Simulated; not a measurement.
# Co3B2Ce, r2SCAN: a self-consistent calculation at fixed positions

Program: an electronic-structure code (development build), plane waves with its own PAW datasets. The cell is strained, with displaced atoms. It was generated, and needn't be a real material.

## Input

Lengths are in Å, energies in eV and positions fractional. Keys for the starting density, mixing and convergence are left out.

```yaml
crystal:
  lattice:
    - [4.92751804, 0.01472962, 0.06134107]
    - [-2.45100281, 4.25365843, -0.15695144]
    - [0.03682161, -0.08753041, 3.12236741]
  atoms:
    - { symbol: Co, position: [0.50466574, 0.99616824, 0.49438689] }
    - { symbol: Co, position: [0.49682269, 0.49859444, 0.498747] }
    - { symbol: Co, position: [0.00633482, 0.49980226, 0.50376029] }
    - { symbol: B, position: [0.33666611, 0.67020153, 0.00679682] }
    - { symbol: B, position: [0.66550391, 0.33326826, 0.99582107] }
    - { symbol: Ce, position: [0.99530151, 0.00285542, 0.00356398] }
kpoints:
  mp_grid: { grid: [4, 4, 6], shift: [0.0, 0.0, 0.0] }
magnetization:
  spin_polarized: false
scf:
  occupations: { method: tetrahedron }
  lower_state_search: standard
hamiltonian:
  pseudopotentials: { kind: paw }
  xc: r2scan
basis:
  ecutwfc: 500
```

## Result

- Free energy: -22299.5247 eV per cell, -3716.5875 eV per atom (its zero depends on the PAW datasets)
- Valence electrons: 69
- k-points at the start of the run: 52
- Spin: not polarised

Electrons near each atom are the smooth valence density's integral over a sphere (radii in Å: Co 1.39, B 1.15, Ce 1.40). The spheres may overlap, only waves up to 11 Å⁻¹ are summed, and the values aren't ionic charges.

| Atom | Electrons |
|---|---|
| Co 1 | 17.50 |
| Co 2 | 17.48 |
| Co 3 | 17.45 |
| B 4 | 3.04 |
| B 5 | 2.98 |
| Ce 6 | 9.51 |

Long-wave Fourier components of the smooth valence density, as its integral over the cell times exp(-iG·r), in electrons:

| h k l | d, Å | Re | Im |
|---|---|---|---|
| 1 0 0 | 4.277 | -9.40 | -0.21 |
| 0 1 0 | 4.256 | -9.31 | 0.09 |
| 1 -1 0 | 4.251 | -9.31 | 1.88 |
| 0 0 1 | 3.118 | -30.9 | -0.39 |
| 0 1 -1 | 2.587 | 13.9 | 0.46 |
| 1 -1 1 | 2.576 | 13.9 | -1.09 |
| 1 0 -1 | 2.529 | 13.6 | -0.26 |
| 1 0 1 | 2.510 | 13.4 | 1.16 |
| 1 1 0 | 2.466 | -6.53 | 0.81 |
| 2 -1 0 | 2.463 | -6.55 | -0.14 |
| 1 -1 -1 | 2.456 | 13.1 | -1.04 |
| 1 -2 0 | 2.451 | -6.54 | 0.60 |
| 0 1 1 | 2.449 | 13.3 | -0.83 |
| 2 0 0 | 2.138 | 31.5 | -0.87 |

This state isn't known to be the ground state.
